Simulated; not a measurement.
# K2Sb2Ga2, a composed functional: a self-consistent calculation at fixed positions

Program: an electronic-structure code (development build), plane waves with its own PAW datasets. The cell is a known structure type with other elements put in, then strained and with its atoms displaced. It was generated, and needn't be a real material.

## Input

Lengths are in Å, energies in eV and positions fractional. Keys for the starting density, mixing and convergence are left out.

```yaml
crystal:
  lattice:
    - [4.613221, 0.206429, 0.136601]
    - [0.206429, 4.640211, 0.023568]
    - [0.239649, 0.041346, 8.568993]
  atoms:
    - { symbol: K, position: [0.004626, 0.47169, 0.648961] }
    - { symbol: K, position: [0.511737, 0.991807, 0.339104] }
    - { symbol: Sb, position: [0.996685, 0.491707, 0.19054] }
    - { symbol: Sb, position: [0.520713, 0.982334, 0.814715] }
    - { symbol: Ga, position: [0.022557, 0.983182, 0.006134] }
    - { symbol: Ga, position: [0.48841, 0.500235, 0.000913] }
kpoints:
  mp_grid: { grid: [2, 2, 1], shift: [0, 0, 0] }
magnetization:
  spin_polarized: false
scf:
  occupations: { method: fermi_dirac, width: 0.027 }
hamiltonian:
  pseudopotentials: { kind: paw }
  xc: { preset: r2scan0, exx: 0.142 }
basis:
  ecutwfc: 500
```

## Result

The hybrid ran on the mesh above. Its free energy and density were then corrected to a 4×4×2 mesh, by adding the change that an r2SCAN run showed between the two meshes.

- Free energy: -23663.9692 eV per cell, -3943.9949 eV per atom (its zero depends on the PAW datasets)
- Valence electrons: 74
- k-points at the start of the run: 4
- Spin: not polarised

Electrons near each atom are the smooth valence density's integral over a sphere (radii in Å: K 1.40, Sb 1.40, Ga 1.40). The spheres may overlap, only waves up to 11 Å⁻¹ are summed, and the values aren't ionic charges.

| Atom | Electrons |
|---|---|
| K 1 | 7.84 |
| K 2 | 7.86 |
| Sb 3 | 13.17 |
| Sb 4 | 13.15 |
| Ga 5 | 11.91 |
| Ga 6 | 11.92 |

Long-wave Fourier components of the smooth valence density, as its integral over the cell times exp(-iG·r), in electrons:

| h k l | d, Å | Re | Im |
|---|---|---|---|
| 0 0 1 | 8.558 | 26.2 | -1.07 |
| 0 1 0 | 4.626 | -0.03 | 1.02 |
| 1 0 0 | 4.594 | 0.04 | -0.17 |
| 0 0 2 | 4.279 | 0.14 | -0.75 |
| 1 0 1 | 4.147 | -1.43 | -12.2 |
| 0 1 1 | 4.080 | 0.14 | 11.6 |
| 0 1 -1 | 4.059 | 1.03 | -7.86 |
| 1 0 -1 | 3.955 | -0.16 | 8.62 |
| 1 1 0 | 3.415 | -11.4 | -0.89 |
| 1 0 2 | 3.224 | -1.21 | -26.7 |
| 1 1 1 | 3.224 | 17.7 | 0.52 |
| 0 1 2 | 3.151 | -2.49 | 22.7 |
| 0 1 -2 | 3.132 | 1.73 | -21.0 |
| 1 -1 0 | 3.124 | -10.1 | 2.61 |

This state isn't known to be the ground state.
